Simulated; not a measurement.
# Cu2Pd2H2, a composed functional: a self-consistent calculation at fixed positions

Program: an electronic-structure code (development build), plane waves with its own PAW datasets. The cell is a known structure type with other elements put in, at an estimated volume. It was generated, and needn't be a real material.

## Input

Lengths are in Å, energies in eV and positions fractional. Keys for the starting density, mixing and convergence are left out.

```yaml
crystal:
  lattice:
    - [3.438319, 0.0, 0.0]
    - [0.0, 3.409004, 0.0]
    - [0.0, 0.0, 5.285212]
  atoms:
    - { symbol: Cu, position: [0.25, 0.75, 0.105] }
    - { symbol: Cu, position: [0.75, 0.25, 0.895] }
    - { symbol: Pd, position: [0.25, 0.25, 0.449] }
    - { symbol: Pd, position: [0.75, 0.75, 0.551] }
    - { symbol: H, position: [0.25, 0.25, 0.873] }
    - { symbol: H, position: [0.75, 0.75, 0.127] }
kpoints:
  mp_grid: { grid: [5, 5, 4], shift: [0.5, 0.0, 0.5] }
magnetization:
  spin_polarized: false
scf:
  occupations: { method: fermi_dirac }
  lower_state_search: "off"
hamiltonian:
  pseudopotentials: { kind: paw }
  xc: { exchange: rpbe, correlation: pbe }
basis:
  ecutwfc: 420
```

## Result

- Free energy: -27251.1859 eV per cell, -4541.8643 eV per atom (its zero depends on the PAW datasets)
- Energy extrapolated to zero smearing: -27251.1421 eV per cell
- Valence electrons: 76
- k-points at the start of the run: 18
- Spin: not polarised

Electrons near each atom are the smooth valence density's integral over a sphere (radii in Å: Cu 1.40, Pd 1.40, H 0.66). The spheres may overlap, only waves up to 11 Å⁻¹ are summed, and the values aren't ionic charges.

| Atom | Electrons |
|---|---|
| Cu 1 | 18.74 |
| Cu 2 | 18.74 |
| Pd 3 | 17.61 |
| Pd 4 | 17.61 |
| H 5 | 0.64 |
| H 6 | 0.64 |

Long-wave Fourier components of the smooth valence density, as its integral over the cell times exp(-iG·r), in electrons:

| h k l | d, Å | Re | Im |
|---|---|---|---|
| 0 0 1 | 5.285 | -0.99 | 0.00 |
| 1 0 1 | 2.882 | -23.7 | 0.00 |
| 1 0 -1 | 2.882 | 23.7 | 0.00 |
| 0 1 1 | 2.865 | 11.3 | 0.00 |
| 0 1 -1 | 2.865 | -11.3 | 0.00 |
| 0 0 2 | 2.643 | 23.4 | 0.00 |
| 1 1 0 | 2.421 | 5.85 | 0.00 |
| 1 -1 0 | 2.421 | -5.85 | 0.00 |
| 1 1 1 | 2.201 | 34.7 | 0.00 |
| 1 1 -1 | 2.201 | 34.7 | 0.00 |
| 1 -1 1 | 2.201 | -34.7 | 0.00 |
| 1 -1 -1 | 2.201 | -34.7 | 0.00 |
| 1 0 2 | 2.095 | -12.4 | 0.00 |
| 1 0 -2 | 2.095 | 12.4 | 0.00 |

This state isn't known to be the ground state.
